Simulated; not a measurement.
# Cu4Ce4Sn4, PBE: a self-consistent calculation at fixed positions

Program: an electronic-structure code (development build), plane waves with its own PAW datasets. The cell is a slab in vacuum. It was generated, and needn't be a real material.

## Input

Lengths are in Å, energies in eV and positions fractional. Keys for the starting density, mixing and convergence are left out.

```yaml
crystal:
  lattice:
    - [9.133592, 0.0, 0.0]
    - [-1.223071, -4.468948, 0.0]
    - [0.0, 0.0, 14.46941]
  atoms:
    - { symbol: Cu, position: [0.197121, 0.525621, 0.048314] }
    - { symbol: Cu, position: [0.983811, 0.862028, 0.330639] }
    - { symbol: Cu, position: [0.724526, 0.703245, 0.030658] }
    - { symbol: Cu, position: [0.530146, 0.111111, 0.285844] }
    - { symbol: Ce, position: [0.87457, 0.313418, 0.203346] }
    - { symbol: Ce, position: [0.650516, 0.659306, 0.379097] }
    - { symbol: Ce, position: [0.445147, 0.091398, 0.052029] }
    - { symbol: Ce, position: [0.2445, 0.499515, 0.300986] }
    - { symbol: Sn, position: [0.599307, 0.617747, 0.182256] }
    - { symbol: Sn, position: [0.338733, 0.062793, 0.442298] }
    - { symbol: Sn, position: [0.135442, 0.878509, 0.160178] }
    - { symbol: Sn, position: [0.897354, 0.319099, 0.386384] }
kpoints:
  mp_grid: { grid: [2, 4, 1], shift: [0.5, 0.5, 0.0] }
magnetization:
  spin_polarized: false
scf:
  occupations: { method: fermi_dirac }
  lower_state_search: "off"
hamiltonian:
  pseudopotentials: { kind: paw }
  xc: pbe
basis:
  ecutwfc: 420
```

## Result

- Free energy: -76896.9670 eV per cell, -6408.0806 eV per atom (its zero depends on the PAW datasets)
- Energy extrapolated to zero smearing: -76896.4267 eV per cell
- Valence electrons: 180
- k-points at the start of the run: 4
- Spin: not polarised

Electrons near each atom are the smooth valence density's integral over a sphere (radii in Å: Cu 1.40, Ce 1.40, Sn 1.40). The spheres may overlap, only waves up to 11 Å⁻¹ are summed, and the values aren't ionic charges.

| Atom | Electrons |
|---|---|
| Cu 1 | 18.26 |
| Cu 2 | 18.53 |
| Cu 3 | 18.20 |
| Cu 4 | 18.45 |
| Ce 5 | 9.44 |
| Ce 6 | 9.37 |
| Ce 7 | 9.26 |
| Ce 8 | 9.33 |
| Sn 9 | 12.48 |
| Sn 10 | 12.16 |
| Sn 11 | 12.40 |
| Sn 12 | 12.55 |

Long-wave Fourier components of the smooth valence density, as its integral over the cell times exp(-iG·r), in electrons:

| h k l | d, Å | Re | Im |
|---|---|---|---|
| 0 0 1 | 14.469 | 15.1 | -115 |
| 1 0 0 | 8.810 | -3.27 | 2.55 |
| 1 0 1 | 7.525 | -0.90 | -3.57 |
| 1 0 -1 | 7.525 | -10.8 | -0.55 |
| 0 0 2 | 7.235 | -4.77 | 10.3 |
| 1 0 2 | 5.591 | -13.5 | -1.77 |
| 1 0 -2 | 5.591 | 5.35 | -16.1 |
| 0 0 3 | 4.823 | 41.6 | -28.8 |
| 1 -1 0 | 4.493 | 0.82 | -17.4 |
| 0 1 0 | 4.469 | -0.86 | 16.8 |
| 2 0 0 | 4.405 | -0.97 | -14.5 |
| 1 -1 1 | 4.290 | -6.71 | 16.3 |
| 1 -1 -1 | 4.290 | 22.1 | 9.30 |
| 0 1 1 | 4.270 | -17.3 | 16.7 |

This state isn't known to be the ground state.
